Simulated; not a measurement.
# Y2B4Ru6, r2SCAN: a self-consistent calculation at fixed positions

Program: an electronic-structure code (development build), plane waves with its own PAW datasets. The cell is a slab in vacuum. It was generated, and needn't be a real material.

## Input

Lengths are in Å, energies in eV and positions fractional. Keys for the starting density, mixing and convergence are left out.

```yaml
crystal:
  lattice:
    - [5.497345, 0.0, 0.0]
    - [-2.830863, 5.618423, 0.0]
    - [0.0, 0.0, 12.838834]
  atoms:
    - { symbol: "Y", position: [0.892105, 0.781771, 0.17388] }
    - { symbol: "Y", position: [0.752502, 0.500546, 0.362636] }
    - { symbol: B, position: [0.258301, 0.513491, 0.100252] }
    - { symbol: B, position: [0.133139, 0.264227, 0.297691] }
    - { symbol: B, position: [0.632999, 0.289079, 0.037762] }
    - { symbol: B, position: [0.473849, 0.007873, 0.225623] }
    - { symbol: Ru, position: [0.488271, 0.937599, 0.063622] }
    - { symbol: Ru, position: [0.31006, 0.635243, 0.255338] }
    - { symbol: Ru, position: [0.387631, 0.313154, 0.167882] }
    - { symbol: Ru, position: [0.243452, 0.999507, 0.365825] }
    - { symbol: Ru, position: [0.852959, 0.245043, 0.170865] }
    - { symbol: Ru, position: [0.756541, 0.98517, 0.373578] }
kpoints:
  mp_grid: { grid: [4, 3, 1], shift: [0.0, 0.5, 0.0] }
magnetization:
  spin_polarized: false
scf:
  occupations: { method: fermi_dirac, width: 0.1328 }
  lower_state_search: "off"
hamiltonian:
  pseudopotentials: { kind: paw }
  xc: r2scan
basis:
  ecutwfc: 500
```

## Result

- Free energy: -43683.5999 eV per cell, -3640.3000 eV per atom (its zero depends on the PAW datasets)
- Energy extrapolated to zero smearing: -43683.2686 eV per cell
- Valence electrons: 130
- k-points at the start of the run: 7
- Spin: not polarised

Electrons near each atom are the smooth valence density's integral over a sphere (radii in Å: Y 1.40, B 1.15, Ru 1.40). The spheres may overlap, only waves up to 11 Å⁻¹ are summed, and the values aren't ionic charges.

| Atom | Electrons |
|---|---|
| Y 1 | 8.88 |
| Y 2 | 8.83 |
| B 3 | 2.95 |
| B 4 | 3.01 |
| B 5 | 2.69 |
| B 6 | 3.14 |
| Ru 7 | 15.31 |
| Ru 8 | 15.52 |
| Ru 9 | 15.72 |
| Ru 10 | 15.15 |
| Ru 11 | 15.56 |
| Ru 12 | 15.01 |

Long-wave Fourier components of the smooth valence density, as the integral over the cell of the density times exp(-iG·r), in electrons:

| h k l | d, Å | Re | Im |
|---|---|---|---|
| 0 0 1 | 12.839 | 10.4 | -96.5 |
| 0 0 2 | 6.419 | -29.6 | -6.35 |
| 0 1 0 | 5.618 | 18.6 | -5.89 |
| 0 1 1 | 5.147 | -10.0 | -14.0 |
| 0 1 -1 | 5.147 | 0.01 | 0.28 |
| 1 -1 0 | 4.966 | -10.6 | 6.70 |
| 1 0 0 | 4.909 | -14.8 | -1.14 |
| 1 -1 1 | 4.632 | -4.55 | 9.64 |
| 1 -1 -1 | 4.632 | -17.1 | 2.34 |
| 1 0 1 | 4.586 | -16.6 | 3.77 |
| 1 0 -1 | 4.586 | -9.30 | -8.91 |
| 0 0 3 | 4.280 | 0.87 | -16.3 |
| 0 1 2 | 4.228 | 1.86 | 14.9 |
| 0 1 -2 | 4.228 | 26.4 | -10.3 |

This state isn't known to be the ground state.
